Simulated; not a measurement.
# Tm2Os4, BLYP: a self-consistent calculation at fixed positions

Program: an electronic-structure code (development build), plane waves with its own PAW datasets. The cell is a known structure type with other elements put in, then strained and with its atoms displaced. It was generated, and needn't be a real material.

## Input

Lengths are in Å, energies in eV and positions fractional. Keys for the starting density, mixing and convergence are left out.

```yaml
crystal:
  lattice:
    - [-0.035055, 3.723835, 3.780667]
    - [3.760282, -0.042902, 3.788514]
    - [3.735937, 3.707337, -0.018557]
  atoms:
    - { symbol: Tm, position: [0.9913, 0.976605, 0.966186] }
    - { symbol: Tm, position: [0.24981, 0.23384, 0.240557] }
    - { symbol: Os, position: [0.577814, 0.621211, 0.626752] }
    - { symbol: Os, position: [0.144383, 0.60752, 0.594556] }
    - { symbol: Os, position: [0.592423, 0.654459, 0.14467] }
    - { symbol: Os, position: [0.619225, 0.097632, 0.63448] }
kpoints:
  mp_grid: { grid: [4, 4, 4], shift: [0.5, 0.5, 0.5] }
magnetization:
  spin_polarized: false
scf:
  occupations: { method: fermi_dirac }
  lower_state_search: "off"
hamiltonian:
  pseudopotentials: { kind: paw }
  xc: blyp
basis:
  ecutwfc: 420
```

## Result

- Free energy: -71506.8317 eV per cell, -11917.8053 eV per atom (its zero depends on the PAW datasets)
- Energy extrapolated to zero smearing: -71506.4560 eV per cell
- Valence electrons: 110
- k-points at the start of the run: 32
- Spin: not polarised

Electrons near each atom are the smooth valence density's integral over a sphere (radii in Å: Tm 1.40, Os 1.40). The spheres may overlap, only waves up to 11 Å⁻¹ are summed, and the values aren't ionic charges.

| Atom | Electrons |
|---|---|
| Tm 1 | 21.09 |
| Tm 2 | 21.08 |
| Os 3 | 15.20 |
| Os 4 | 15.19 |
| Os 5 | 15.19 |
| Os 6 | 15.07 |

Long-wave Fourier components of the smooth valence density, as its integral over the cell times exp(-iG·r), in electrons:

| h k l | d, Å | Re | Im |
|---|---|---|---|
| 0 1 0 | 4.377 | 5.38 | 3.01 |
| 1 0 0 | 4.365 | -3.43 | -6.75 |
| 0 0 1 | 4.339 | 0.43 | 0.12 |
| 1 1 1 | 4.310 | -3.73 | 9.59 |
| 1 1 0 | 3.794 | 1.29 | 2.09 |
| 0 1 1 | 3.765 | 4.66 | 3.33 |
| 1 0 1 | 3.737 | 0.60 | 3.97 |
| 1 0 -1 | 2.676 | 29.5 | -0.09 |
| 1 -1 0 | 2.674 | 28.5 | 5.36 |
| 0 1 -1 | 2.672 | 29.4 | -2.13 |
| 1 2 1 | 2.669 | 26.6 | 6.41 |
| 2 1 1 | 2.653 | 28.5 | 6.24 |
| 1 1 2 | 2.631 | 25.8 | 14.7 |
| 1 2 0 | 2.289 | 16.0 | 27.8 |

This state isn't known to be the ground state.
